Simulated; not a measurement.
# Ba3Cd2As4, a composed functional: a self-consistent calculation at fixed positions

Program: an electronic-structure code (development build), plane waves with its own PAW datasets. The cell is strained, with displaced atoms. It was generated, and needn't be a real material.

## Input

Lengths are in Å, energies in eV and positions fractional. Keys for the starting density, mixing and convergence are left out.

```yaml
crystal:
  lattice:
    - [-0.092642, 4.530348, -0.023328]
    - [7.932936, -2.436973, 0.12268]
    - [2.471636, -0.021543, -6.523149]
  atoms:
    - { symbol: Ba, position: [0.140219, 0.295244, 0.426426] }
    - { symbol: Ba, position: [0.861438, 0.723447, 0.582235] }
    - { symbol: Ba, position: [0.905172, 0.950328, 0.025634] }
    - { symbol: Cd, position: [0.312738, 0.681246, 0.979529] }
    - { symbol: Cd, position: [0.698959, 0.3366, 0.076305] }
    - { symbol: As, position: [0.205028, 0.412373, 0.837516] }
    - { symbol: As, position: [0.765923, 0.590367, 0.179181] }
    - { symbol: As, position: [0.501126, 0.003956, 0.706309] }
    - { symbol: As, position: [0.507673, 0.993539, 0.320505] }
kpoints:
  mp_grid: { grid: [3, 1, 2], shift: [0, 0, 0] }
magnetization:
  spin_polarized: false
scf:
  occupations: { method: fermi_dirac }
hamiltonian:
  pseudopotentials: { kind: paw }
  xc: { exchange: pbe, correlation: pbe, exx: { coeff: 0.292 } }
basis:
  ecutwfc: 420
```

## Result

The hybrid ran on the mesh above. Its free energy and density were then corrected to a 4×3×3 mesh, by adding the change that a PBE run showed between the two meshes.

- Free energy: -53813.2552 eV per cell, -5979.2506 eV per atom (its zero depends on the PAW datasets)
- Valence electrons: 130
- k-points at the start of the run: 4
- Spin: not polarised

Electrons near each atom are the smooth valence density's integral over a sphere (radii in Å: Ba 1.40, Cd 1.40, As 1.40). The spheres may overlap, only waves up to 11 Å⁻¹ are summed, and the values aren't ionic charges.

| Atom | Electrons |
|---|---|
| Ba 1 | 7.39 |
| Ba 2 | 7.39 |
| Ba 3 | 7.57 |
| Cd 4 | 19.00 |
| Cd 5 | 19.00 |
| As 6 | 14.16 |
| As 7 | 14.49 |
| As 8 | 14.11 |
| As 9 | 14.11 |

Long-wave Fourier components of the smooth valence density, as its integral over the cell times exp(-iG·r), in electrons:

| h k l | d, Å | Re | Im |
|---|---|---|---|
| 0 1 0 | 7.409 | -9.07 | 4.07 |
| 0 0 1 | 6.557 | 31.7 | -6.73 |
| 0 1 1 | 6.038 | -28.2 | 7.73 |
| 1 -1 0 | 4.383 | -24.7 | 3.40 |
| 1 0 0 | 4.279 | -19.1 | 4.69 |
| 0 1 -1 | 4.244 | -24.2 | -0.15 |
| 0 2 1 | 3.834 | -14.6 | 4.77 |
| 1 -1 -1 | 3.809 | 13.1 | 2.83 |
| 1 0 1 | 3.774 | 24.5 | 2.57 |
| 0 2 0 | 3.705 | 11.2 | 5.87 |
| 1 -1 1 | 3.498 | -27.7 | 2.62 |
| 0 1 2 | 3.468 | -10.8 | 10.2 |
| 1 0 -1 | 3.419 | -25.9 | -1.60 |
| 1 -2 0 | 3.411 | -14.3 | 0.25 |

This state isn't known to be the ground state.
